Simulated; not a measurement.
# Zr2I6, PBE: a self-consistent calculation at fixed positions

Program: an electronic-structure code (development build), plane waves with its own PAW datasets. The cell is strained, with displaced atoms. It was generated, and needn't be a real material.

## Input

Lengths are in Å, energies in eV and positions fractional. Keys for the starting density, mixing and convergence are left out.

```yaml
crystal:
  lattice:
    - [3.714624, 6.225085, 0.056658]
    - [-3.689286, 6.210456, 0.171394]
    - [-0.105082, 0.120588, 6.749613]
  atoms:
    - { symbol: Zr, position: [0.006224, 0.971939, 0.028821] }
    - { symbol: Zr, position: [0.036236, 0.965359, 0.483444] }
    - { symbol: I, position: [0.330997, 0.697667, 0.240257] }
    - { symbol: I, position: [0.346868, 0.983224, 0.747881] }
    - { symbol: I, position: [0.005108, 0.29484, 0.25924] }
    - { symbol: I, position: [0.662591, 0.319325, 0.790218] }
    - { symbol: I, position: [0.64107, 0.047511, 0.297584] }
    - { symbol: I, position: [0.000517, 0.677858, 0.748537] }
kpoints:
  mp_grid: { grid: [3, 3, 3], shift: [0.5, 0.5, 0.0] }
magnetization:
  spin_polarized: false
scf:
  occupations: { method: fermi_dirac }
  lower_state_search: "off"
hamiltonian:
  pseudopotentials: { kind: paw }
  xc: pbe
basis:
  ecutwfc: 420
```

## Result

- Free energy: -53451.6941 eV per cell, -6681.4618 eV per atom (its zero depends on the PAW datasets)
- Energy extrapolated to zero smearing: -53451.6676 eV per cell
- Valence electrons: 126
- k-points at the start of the run: 14
- Spin: not polarised

Electrons near each atom are the smooth valence density's integral over a sphere (radii in Å: Zr 1.40, I 1.40). The spheres may overlap, only waves up to 11 Å⁻¹ are summed, and the values aren't ionic charges.

| Atom | Electrons |
|---|---|
| Zr 1 | 10.00 |
| Zr 2 | 10.08 |
| I 3 | 15.23 |
| I 4 | 15.10 |
| I 5 | 15.19 |
| I 6 | 15.10 |
| I 7 | 15.11 |
| I 8 | 15.16 |

Long-wave Fourier components of the smooth valence density, as the integral over the cell of the density times exp(-iG·r), in electrons:

| h k l | d, Å | Re | Im |
|---|---|---|---|
| 0 0 1 | 6.744 | -1.08 | -2.49 |
| 1 0 0 | 6.373 | 16.3 | -4.03 |
| 0 1 0 | 6.346 | 26.7 | 0.61 |
| 1 1 0 | 6.215 | 25.1 | 0.24 |
| 0 1 1 | 4.729 | -10.6 | -5.67 |
| 1 1 1 | 4.655 | 1.01 | -7.44 |
| 1 0 -1 | 4.651 | 2.10 | 3.17 |
| 1 0 1 | 4.613 | -2.82 | -1.47 |
| 0 1 -1 | 4.520 | -0.24 | 3.79 |
| 1 1 -1 | 4.490 | 10.5 | 4.53 |
| 1 -1 0 | 3.701 | -26.5 | -7.38 |
| 2 1 0 | 3.623 | -20.2 | -1.08 |
| 1 2 0 | 3.608 | -14.0 | 2.37 |
| 0 0 2 | 3.372 | -50.7 | 10.1 |

This state isn't known to be the ground state.
